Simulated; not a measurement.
# Pd5Mn15N5, r2SCAN: a self-consistent calculation at fixed positions

Program: an electronic-structure code (development build), plane waves with its own PAW datasets. The cell is a slab in vacuum. It was generated, and needn't be a real material.

## Input

Lengths are in Å, energies in eV and positions fractional. Keys for the starting density, mixing and convergence are left out.

```yaml
crystal:
  lattice:
    - [4.102495, 0.0, 0.0]
    - [0.053428, 3.946955, 0.0]
    - [0.0, 0.0, 34.74237622]
  atoms:
    - { symbol: Pd, position: [0.993856, 0.064041, 0.29660538] }
    - { symbol: Pd, position: [0.993217, 0.011574, 0.41377902] }
    - { symbol: Pd, position: [0.991176, 0.062631, 0.53919957] }
    - { symbol: Pd, position: [0.948415, 0.142819, 0.64216123] }
    - { symbol: Pd, position: [0.972744, 0.19183, 0.75534201] }
    - { symbol: Mn, position: [0.451987, 0.010405, 0.24557879] }
    - { symbol: Mn, position: [0.445113, 0.06758, 0.34978406] }
    - { symbol: Mn, position: [0.507349, 0.12938, 0.47481445] }
    - { symbol: Mn, position: [0.534703, 0.096039, 0.58474903] }
    - { symbol: Mn, position: [0.472188, 0.132657, 0.70466451] }
    - { symbol: Mn, position: [0.501656, 0.531697, 0.30584045] }
    - { symbol: Mn, position: [0.452158, 0.554807, 0.41251487] }
    - { symbol: Mn, position: [0.454233, 0.508268, 0.53290842] }
    - { symbol: Mn, position: [0.515696, 0.582203, 0.64277482] }
    - { symbol: Mn, position: [0.452079, 0.69677, 0.75348645] }
    - { symbol: Mn, position: [0.943768, 0.471629, 0.24465799] }
    - { symbol: Mn, position: [0.904324, 0.594108, 0.35460736] }
    - { symbol: Mn, position: [0.999736, 0.524491, 0.47302953] }
    - { symbol: Mn, position: [0.904862, 0.6957, 0.5910985] }
    - { symbol: Mn, position: [0.008157, 0.695611, 0.69936809] }
    - { symbol: "N", position: [0.540733, 0.571844, 0.25048998] }
    - { symbol: "N", position: [0.437784, 0.500562, 0.35525134] }
    - { symbol: "N", position: [0.568079, 0.595034, 0.47123229] }
    - { symbol: "N", position: [0.46612, 0.60078, 0.5904233] }
    - { symbol: "N", position: [0.443618, 0.633226, 0.70450105] }
kpoints:
  mp_grid: { grid: [5, 5, 1], shift: [0.0, 0.0, 0.0] }
magnetization:
  spin_polarized: false
scf:
  occupations: { method: fermi_dirac }
  lower_state_search: "off"
hamiltonian:
  pseudopotentials: { kind: paw }
  xc: r2scan
efield:
  axis: 3
  dipole_correction: true
  amplitude: -0.269
basis:
  ecutwfc: 500
```

## Result

- Free energy: -95392.5820 eV per cell, -3815.7033 eV per atom (its zero depends on the PAW datasets)
- Energy extrapolated to zero smearing: -95391.8590 eV per cell
- Valence electrons: 340
- k-points at the start of the run: 13
- Spin: not polarised

Electrons near each atom are the smooth valence density's integral over a sphere (radii in Å: Pd 1.40, Mn 1.40, N 1.02). The spheres may overlap, only waves up to 11 Å⁻¹ are summed, and the values aren't ionic charges.

| Atom | Electrons |
|---|---|
| Pd 1 | 17.40 |
| Pd 2 | 17.21 |
| Pd 3 | 17.40 |
| Pd 4 | 17.37 |
| Pd 5 | 17.19 |
| Mn 6 | 14.77 |
| Mn 7 | 15.15 |
| Mn 8 | 14.77 |
| Mn 9 | 15.11 |
| Mn 10 | 14.84 |
| Mn 11 | 15.46 |
| Mn 12 | 14.52 |
| Mn 13 | 14.58 |
| Mn 14 | 14.91 |
| Mn 15 | 14.90 |
| Mn 16 | 14.93 |
| Mn 17 | 14.67 |
| Mn 18 | 14.77 |
| Mn 19 | 15.22 |
| Mn 20 | 14.83 |
| N 21 | 5.16 |
| N 22 | 5.31 |
| N 23 | 5.03 |
| N 24 | 5.13 |
| N 25 | 5.24 |

Long-wave Fourier components of the smooth valence density, as its integral over the cell times exp(-iG·r), in electrons:

| h k l | d, Å | Re | Im |
|---|---|---|---|
| 0 0 1 | 34.742 | -184 | 0.93 |
| 0 0 2 | 17.371 | -46.0 | -3.71 |
| 0 0 3 | 11.581 | 58.4 | 6.96 |
| 0 0 4 | 8.686 | 36.0 | -8.36 |
| 0 0 5 | 6.949 | -20.6 | 6.80 |
| 0 0 6 | 5.790 | -38.6 | -0.87 |
| 0 0 7 | 4.963 | 12.2 | -8.85 |
| 0 0 8 | 4.343 | 24.4 | 14.5 |
| 1 0 0 | 4.102 | -11.2 | 9.28 |
| 1 0 1 | 4.074 | 5.75 | -4.04 |
| 1 0 -1 | 4.074 | 8.42 | -11.5 |
| 1 0 2 | 3.992 | 11.1 | 2.55 |
| 1 0 -2 | 3.992 | -9.47 | 3.69 |
| 0 1 0 | 3.947 | -4.99 | -3.55 |

This state isn't known to be the ground state.
